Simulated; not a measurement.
# Cr2F6, r2SCAN +U: a self-consistent calculation at fixed positions

Program: an electronic-structure code (development build), plane waves with its own PAW datasets. The cell matches entry 2102659 of the Crystallography Open Database, at 1.022 times its volume per atom.

## Input

Lengths are in Å, energies in eV and positions fractional. Keys for the starting density, mixing and convergence are left out.

```yaml
crystal:
  lattice:
    - [2.33038743, 1.34545433, 4.42017552]
    - [-2.33038743, 1.34545433, 4.42017552]
    - [0.0, -2.69089859, 4.42017552]
  atoms:
    - { symbol: Cr, position: [0.0, 0.0, 0.0], spin: 3.0 }
    - { symbol: Cr, position: [0.5, 0.5, 0.5], spin: 3.0 }
    - { symbol: F, position: [0.909, 0.591, 0.25], spin: 0.0 }
    - { symbol: F, position: [0.25, 0.909, 0.591], spin: 0.0 }
    - { symbol: F, position: [0.591, 0.25, 0.909], spin: 0.0 }
    - { symbol: F, position: [0.091, 0.409, 0.75], spin: 0.0 }
    - { symbol: F, position: [0.75, 0.091, 0.409], spin: 0.0 }
    - { symbol: F, position: [0.409, 0.75, 0.091], spin: 0.0 }
kpoints:
  mp_grid: { grid: [5, 5, 5], shift: [0.0, 0.0, 0.0] }
magnetization:
  spin_polarized: true
scf:
  occupations: { method: fermi_dirac }
hamiltonian:
  pseudopotentials: { kind: paw }
  xc: r2scan
  hubbard:
    projectors: all-electron-ortho-atomic
    sites: [{ species: Cr, l: d, u_eff: 3.75 }]
basis:
  ecutwfc: 500
```

## Result

- Free energy: -11627.5581 eV per cell, -1453.4448 eV per atom (its zero depends on the PAW datasets)
- Energy extrapolated to zero smearing: -11627.5581 eV per cell
- Valence electrons: 70
- k-points at the start of the run: 19
- Spin: collinear
- Total spin moment of the cell: about 6.0 μB

Electrons near each atom are the smooth valence density's integral over a sphere (radii in Å: Cr 1.40, F 0.96). The spheres may overlap, only waves up to 11 Å⁻¹ are summed, and the values aren't ionic charges. The spin moments are the program's own, from other spheres that don't overlap.

| Atom | Electrons | Spin moment, μB |
|---|---|---|
| Cr 1 | 14.34 | 2.42 |
| Cr 2 | 14.34 | 2.42 |
| F 3 | 6.82 | 0.01 |
| F 4 | 6.82 | 0.01 |
| F 5 | 6.82 | 0.01 |
| F 6 | 6.82 | 0.01 |
| F 7 | 6.82 | 0.01 |
| F 8 | 6.82 | 0.01 |

Long-wave Fourier components of the smooth valence density, as its integral over the cell times exp(-iG·r), in electrons:

| h k l | d, Å | Re | Im |
|---|---|---|---|
| 1 1 0 | 3.448 | 20.6 | 0.00 |
| 1 0 1 | 3.448 | 20.6 | 0.00 |
| 0 1 1 | 3.448 | 20.6 | 0.00 |
| 2 1 1 | 2.562 | 15.6 | 0.00 |
| 1 1 2 | 2.562 | 15.6 | 0.00 |
| 1 2 1 | 2.562 | 15.6 | 0.00 |
| 1 0 -1 | 2.330 | 1.42 | 0.00 |
| 0 1 -1 | 2.330 | 1.42 | 0.00 |
| 1 -1 0 | 2.330 | 1.42 | 0.00 |
| 2 2 2 | 2.210 | -12.0 | 0.00 |
| 2 0 1 | 2.061 | 21.5 | 0.00 |
| 2 1 0 | 2.061 | -21.5 | 0.00 |
| 1 0 2 | 2.061 | -21.5 | 0.00 |
| 1 2 0 | 2.061 | 21.5 | 0.00 |

This state isn't known to be the ground state.
